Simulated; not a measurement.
# Nb2Rb2Br6, PBE: a self-consistent calculation at fixed positions

Program: an electronic-structure code (development build), plane waves with its own PAW datasets. The cell is a known structure type with other elements put in, at an estimated volume. It was generated, and needn't be a real material.

## Input

Lengths are in Å, energies in eV and positions fractional. Keys for the starting density, mixing and convergence are left out.

```yaml
crystal:
  lattice:
    - [7.478365, 0.0, 0.0]
    - [-3.739182, 6.476458, 0.0]
    - [0.0, 0.0, 6.339651]
  atoms:
    - { symbol: Nb, position: [0.0, 0.0, 0.0] }
    - { symbol: Nb, position: [0.0, 0.0, 0.5] }
    - { symbol: Rb, position: [0.3333, 0.6667, 0.75] }
    - { symbol: Rb, position: [0.6666, 0.3333, 0.25] }
    - { symbol: Br, position: [0.1666, 0.3332, 0.25] }
    - { symbol: Br, position: [0.8334, 0.1666, 0.75] }
    - { symbol: Br, position: [0.6668, 0.8334, 0.25] }
    - { symbol: Br, position: [0.8334, 0.6668, 0.75] }
    - { symbol: Br, position: [0.1666, 0.8334, 0.25] }
    - { symbol: Br, position: [0.3332, 0.1666, 0.75] }
kpoints:
  mp_grid: { grid: [3, 3, 3], shift: [0.0, 0.0, 0.5] }
magnetization:
  spin_polarized: false
scf:
  occupations: { method: methfessel_paxton, width: 0.1097 }
  lower_state_search: "off"
hamiltonian:
  pseudopotentials: { kind: paw }
  xc: pbe
basis:
  ecutwfc: 420
```

## Result

- Free energy: -32347.4786 eV per cell, -3234.7479 eV per atom (its zero depends on the PAW datasets)
- Energy extrapolated to zero smearing: -32347.4738 eV per cell
- Valence electrons: 86
- k-points at the start of the run: 8
- Spin: not polarised

Electrons near each atom are the smooth valence density's integral over a sphere (radii in Å: Nb 1.40, Rb 1.40, Br 1.40). The spheres may overlap, only waves up to 11 Å⁻¹ are summed, and the values aren't ionic charges.

| Atom | Electrons |
|---|---|
| Nb 1 | 11.30 |
| Nb 2 | 11.30 |
| Rb 3 | 7.43 |
| Rb 4 | 7.43 |
| Br 5 | 6.16 |
| Br 6 | 6.16 |
| Br 7 | 6.16 |
| Br 8 | 6.16 |
| Br 9 | 6.16 |
| Br 10 | 6.16 |

Long-wave Fourier components of the smooth valence density, as its integral over the cell times exp(-iG·r), in electrons:

| h k l | d, Å | Re | Im |
|---|---|---|---|
| 0 1 0 | 6.476 | 20.7 | 0.00 |
| 1 0 0 | 6.476 | 20.7 | 0.00 |
| 1 -1 0 | 6.476 | 20.7 | 0.00 |
| 0 1 1 | 4.530 | -2.22 | 0.00 |
| 0 1 -1 | 4.530 | 2.22 | 0.00 |
| 1 0 1 | 4.530 | 2.22 | 0.00 |
| 1 0 -1 | 4.530 | -2.22 | 0.00 |
| 1 -1 1 | 4.530 | -2.22 | 0.00 |
| 1 -1 -1 | 4.530 | 2.22 | 0.00 |
| 1 -2 0 | 3.739 | 19.1 | 0.00 |
| 1 1 0 | 3.739 | 19.1 | 0.00 |
| 2 -1 0 | 3.739 | 19.1 | 0.01 |
| 0 2 0 | 3.238 | 0.49 | 0.00 |
| 2 0 0 | 3.238 | 0.50 | 0.00 |

This state isn't known to be the ground state.
